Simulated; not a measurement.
# SrAs2Cu4, a composed functional: a self-consistent calculation at fixed positions

Program: an electronic-structure code (development build), plane waves with its own PAW datasets. The cell is strained, with displaced atoms. It was generated, and needn't be a real material.

## Input

Lengths are in Å, energies in eV and positions fractional. Keys for the starting density, mixing and convergence are left out.

```yaml
crystal:
  lattice:
    - [2.055019, 3.554882, 0.011533]
    - [-2.027485, 3.538985, 0.007383]
    - [-0.001461, -2.34431, 7.574876]
  atoms:
    - { symbol: Sr, position: [0.01559, 0.975209, 0.992776] }
    - { symbol: As, position: [0.28417, 0.199988, 0.73001] }
    - { symbol: As, position: [0.761041, 0.752497, 0.260082] }
    - { symbol: Cu, position: [0.139938, 0.125029, 0.428448] }
    - { symbol: Cu, position: [0.846295, 0.868226, 0.568299] }
    - { symbol: Cu, position: [0.458291, 0.434493, 0.31689] }
    - { symbol: Cu, position: [0.574973, 0.525979, 0.703006] }
kpoints:
  mp_grid: { grid: [5, 5, 3], shift: [0.0, 0.0, 0.0] }
magnetization:
  spin_polarized: false
scf:
  occupations: { method: fermi_dirac }
  lower_state_search: "off"
hamiltonian:
  pseudopotentials: { kind: paw }
  xc:
    exchange: { pbe: { weight: 1.0, kappa: 0.756, mu: 0.2435 } }
    correlation: pbe
basis:
  ecutwfc: 420
```

## Result

- Free energy: -39830.0456 eV per cell, -5690.0065 eV per atom (its zero depends on the PAW datasets)
- Energy extrapolated to zero smearing: -39830.0203 eV per cell
- Valence electrons: 116
- k-points at the start of the run: 38
- Spin: not polarised

Electrons near each atom are the smooth valence density's integral over a sphere (radii in Å: Sr 1.40, As 1.40, Cu 1.40). The spheres may overlap, only waves up to 11 Å⁻¹ are summed, and the values aren't ionic charges.

| Atom | Electrons |
|---|---|
| Sr 1 | 8.20 |
| As 2 | 14.51 |
| As 3 | 14.41 |
| Cu 4 | 18.93 |
| Cu 5 | 18.87 |
| Cu 6 | 18.85 |
| Cu 7 | 18.94 |

Long-wave Fourier components of the smooth valence density, as its integral over the cell times exp(-iG·r), in electrons:

| h k l | d, Å | Re | Im |
|---|---|---|---|
| 0 0 1 | 7.581 | -39.5 | 0.77 |
| 0 0 2 | 3.791 | -20.3 | 2.56 |
| 1 0 0 | 3.510 | -6.25 | 3.53 |
| 1 1 -1 | 3.502 | -3.27 | -1.15 |
| 0 1 0 | 3.485 | 0.93 | -1.84 |
| 1 1 0 | 3.391 | 3.16 | 0.32 |
| 1 0 -1 | 3.385 | -1.94 | 1.87 |
| 0 1 -1 | 3.367 | -7.92 | 1.35 |
| 1 0 1 | 3.017 | -1.32 | -3.83 |
| 1 1 -2 | 3.002 | -6.18 | -3.23 |
| 0 1 1 | 2.998 | -1.42 | 3.72 |
| 1 1 1 | 2.804 | 8.16 | -0.37 |
| 1 0 -2 | 2.793 | 15.8 | -1.65 |
| 0 1 -2 | 2.786 | 16.1 | 4.05 |

This state isn't known to be the ground state.
